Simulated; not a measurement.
# ClLuO4Bi2, r2SCAN: a self-consistent calculation at fixed positions

Program: an electronic-structure code (development build), plane waves with its own PAW datasets. The cell matches entry 1526508 of the Crystallography Open Database, at 1.049 times its volume per atom.

## Input

Lengths are in Å, energies in eV and positions fractional. Keys for the starting density, mixing and convergence are left out.

```yaml
crystal:
  lattice:
    - [3.884223, 0.0, 0.0]
    - [0.0, 3.884223, 0.0]
    - [0.0, 0.0, 8.997353]
  atoms:
    - { symbol: Cl, position: [0.0, 0.0, 0.5] }
    - { symbol: Lu, position: [0.0, 0.0, 0.0] }
    - { symbol: O, position: [0.5, 0.0, 0.848] }
    - { symbol: O, position: [0.0, 0.5, 0.848] }
    - { symbol: O, position: [0.5, 0.0, 0.152] }
    - { symbol: O, position: [0.0, 0.5, 0.152] }
    - { symbol: Bi, position: [0.5, 0.5, 0.7193] }
    - { symbol: Bi, position: [0.5, 0.5, 0.2807] }
kpoints:
  mp_grid: { grid: [5, 5, 2], shift: [0.5, 0.5, 0.0] }
magnetization:
  spin_polarized: false
scf:
  occupations: { method: fermi_dirac }
  lower_state_search: "off"
hamiltonian:
  pseudopotentials: { kind: paw }
  xc: r2scan
basis:
  ecutwfc: 500
```

## Result

- Free energy: -42930.8349 eV per cell, -5366.3544 eV per atom (its zero depends on the PAW datasets)
- Energy extrapolated to zero smearing: -42930.8349 eV per cell
- Valence electrons: 86
- k-points at the start of the run: 12
- Spin: not polarised

Electrons near each atom are the smooth valence density's integral over a sphere (radii in Å: Cl 1.28, Lu 1.40, O 0.95, Bi 1.40). The spheres may overlap, only waves up to 11 Å⁻¹ are summed, and the values aren't ionic charges.

| Atom | Electrons |
|---|---|
| Cl 1 | 6.20 |
| Lu 2 | 22.83 |
| O 3 | 5.71 |
| O 4 | 5.71 |
| O 5 | 5.71 |
| O 6 | 5.71 |
| Bi 7 | 12.66 |
| Bi 8 | 12.66 |

Long-wave Fourier components of the smooth valence density, as its integral over the cell times exp(-iG·r), in electrons:

| h k l | d, Å | Re | Im |
|---|---|---|---|
| 0 0 1 | 8.997 | 25.4 | 0.00 |
| 0 0 2 | 4.499 | -1.28 | 0.00 |
| 0 1 0 | 3.884 | 4.74 | 0.00 |
| 1 0 0 | 3.884 | 4.74 | 0.00 |
| 0 1 1 | 3.566 | 18.1 | 0.00 |
| 0 1 -1 | 3.566 | 18.1 | 0.00 |
| 1 0 1 | 3.566 | 18.1 | 0.00 |
| 1 0 -1 | 3.566 | 18.1 | 0.00 |
| 0 0 3 | 2.999 | 4.79 | 0.00 |
| 0 1 2 | 2.940 | 34.6 | 0.00 |
| 0 1 -2 | 2.940 | 34.6 | 0.00 |
| 1 0 2 | 2.940 | 34.6 | 0.00 |
| 1 0 -2 | 2.940 | 34.6 | 0.00 |
| 1 1 0 | 2.747 | 16.5 | 0.00 |

This state isn't known to be the ground state.
